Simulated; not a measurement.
# CoPtO3, r2SCAN +U: a self-consistent calculation at fixed positions

Program: an electronic-structure code (development build), plane waves with its own PAW datasets. The cell is a known structure type with other elements put in, then strained and with its atoms displaced. It was generated, and needn't be a real material.

## Input

Lengths are in Å, energies in eV and positions fractional. Keys for the starting density, mixing and convergence are left out.

```yaml
crystal:
  lattice:
    - [3.594877, 0.026983, -0.032658]
    - [0.026983, 3.453562, 0.085173]
    - [-0.032658, 0.085173, 3.440637]
  atoms:
    - { symbol: Co, position: [0.506997, 0.478084, 0.49102] }
    - { symbol: Pt, position: [0.979658, 0.011577, 0.023376] }
    - { symbol: O, position: [0.444039, 0.493421, 0.027569] }
    - { symbol: O, position: [0.019136, 0.530558, 0.526739] }
    - { symbol: O, position: [0.487528, 0.998967, 0.497625] }
kpoints:
  mp_grid: { grid: [5, 5, 5], shift: [0.0, 0.0, 0.0] }
magnetization:
  spin_polarized: true
scf:
  occupations: { method: fermi_dirac }
hamiltonian:
  pseudopotentials: { kind: paw }
  xc: r2scan
  hubbard:
    projectors: atomic
    sites:
      - { species: Co, l: d, u_eff: 2.31 }
      - { species: O, l: p, u_eff: 6.32 }
basis:
  ecutwfc: 500
```

## Result

- Free energy: -19357.7756 eV per cell, -3871.5551 eV per atom (its zero depends on the PAW datasets)
- Energy extrapolated to zero smearing: -19357.7312 eV per cell
- Valence electrons: 53
- k-points at the start of the run: 63
- Spin: collinear
- Total spin moment of the cell: about 3.0 μB

Electrons near each atom are the smooth valence density's integral over a sphere (radii in Å: Co 1.39, Pt 1.40, O 0.95). The spheres may overlap, only waves up to 11 Å⁻¹ are summed, and the values aren't ionic charges. The spin moments are the program's own, from other spheres that don't overlap.

| Atom | Electrons | Spin moment, μB |
|---|---|---|
| Co 1 | 20.12 | 0.20 |
| Pt 2 | 16.45 | 1.52 |
| O 3 | 5.96 | 0.33 |
| O 4 | 5.85 | 0.30 |
| O 5 | 5.93 | 0.33 |

Long-wave Fourier components of the smooth valence density, as its integral over the cell times exp(-iG·r), in electrons:

| h k l | d, Å | Re | Im |
|---|---|---|---|
| 1 0 0 | 3.594 | -5.80 | -0.52 |
| 0 1 0 | 3.450 | -5.81 | -1.92 |
| 0 0 1 | 3.437 | -6.12 | -2.58 |
| 1 1 0 | 2.509 | 16.0 | 3.93 |
| 1 0 -1 | 2.508 | 16.3 | -0.63 |
| 0 1 1 | 2.498 | 15.5 | -0.71 |
| 1 -1 0 | 2.469 | 15.4 | 0.35 |
| 1 0 1 | 2.461 | 16.1 | 0.74 |
| 0 1 -1 | 2.377 | 15.5 | 0.64 |
| 1 -1 -1 | 2.053 | 5.94 | 7.05 |
| 1 1 1 | 2.049 | 6.14 | -2.56 |
| 1 1 -1 | 2.005 | 5.56 | 2.38 |
| 1 -1 1 | 1.961 | 5.87 | 1.88 |
| 2 0 0 | 1.797 | 20.8 | 2.08 |

This state isn't known to be the ground state.
